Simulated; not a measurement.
# NaOCNZrH2, PBE: a self-consistent calculation at fixed positions

Program: an electronic-structure code (development build), plane waves with its own PAW datasets. The cell is a stack of two films. It was generated, and needn't be a real material.

## Input

Lengths are in Å, energies in eV and positions fractional. Keys for the starting density, mixing and convergence are left out.

```yaml
crystal:
  lattice:
    - [3.477804, -0.000129, 0.002459]
    - [-1.64514, -3.051248, 0.00762]
    - [0.006284, -0.025497, 8.83555]
  atoms:
    - { symbol: Na, position: [0.223147, 0.491274, 0.37355] }
    - { symbol: O, position: [0.897939, 0.823867, 0.536106] }
    - { symbol: C, position: [0.554091, 0.153577, 0.06735] }
    - { symbol: "N", position: [0.562242, 0.16263, 0.212427] }
    - { symbol: Zr, position: [0.843729, 0.526648, 0.783393] }
    - { symbol: H, position: [0.503123, 0.867507, 0.863596] }
    - { symbol: H, position: [0.199752, 0.173987, 0.71374] }
kpoints:
  mp_grid: { grid: [6, 6, 2], shift: [0.5, 0.0, 0.5] }
magnetization:
  spin_polarized: false
scf:
  occupations: { method: fermi_dirac }
  lower_state_search: "off"
hamiltonian:
  pseudopotentials: { kind: paw }
  xc: pbe
basis:
  ecutwfc: 420
```

## Result

- Free energy: -6903.5281 eV per cell, -986.2183 eV per atom (its zero depends on the PAW datasets)
- Energy extrapolated to zero smearing: -6903.5233 eV per cell
- Valence electrons: 38
- k-points at the start of the run: 36
- Spin: not polarised

Electrons near each atom are the smooth valence density's integral over a sphere (radii in Å: Na 1.40, O 0.95, C 1.06, N 1.02, Zr 1.40, H 0.66). The spheres may overlap, only waves up to 11 Å⁻¹ are summed, and the values aren't ionic charges.

| Atom | Electrons |
|---|---|
| Na 1 | 8.32 |
| O 2 | 5.42 |
| C 3 | 4.08 |
| N 4 | 5.04 |
| Zr 5 | 9.78 |
| H 6 | 0.67 |
| H 7 | 0.66 |

Long-wave Fourier components of the smooth valence density, as its integral over the cell times exp(-iG·r), in electrons:

| h k l | d, Å | Re | Im |
|---|---|---|---|
| 0 0 1 | 8.835 | -4.57 | 1.19 |
| 0 0 2 | 4.418 | -5.41 | 4.83 |
| 1 0 0 | 3.061 | 2.13 | 2.42 |
| 0 1 0 | 3.051 | -6.61 | -0.28 |
| 1 -1 0 | 2.981 | -3.37 | -3.48 |
| 0 0 3 | 2.945 | -3.81 | -6.22 |
| 1 0 1 | 2.896 | -14.2 | 10.5 |
| 0 1 1 | 2.889 | -1.97 | -6.94 |
| 1 0 -1 | 2.889 | 0.99 | -2.35 |
| 0 1 -1 | 2.879 | 8.54 | -3.52 |
| 1 -1 -1 | 2.826 | -13.5 | -7.65 |
| 1 -1 1 | 2.823 | 1.05 | -2.12 |
| 1 0 2 | 2.521 | 7.71 | 1.01 |
| 0 1 2 | 2.517 | 3.73 | -5.96 |

This state isn't known to be the ground state.
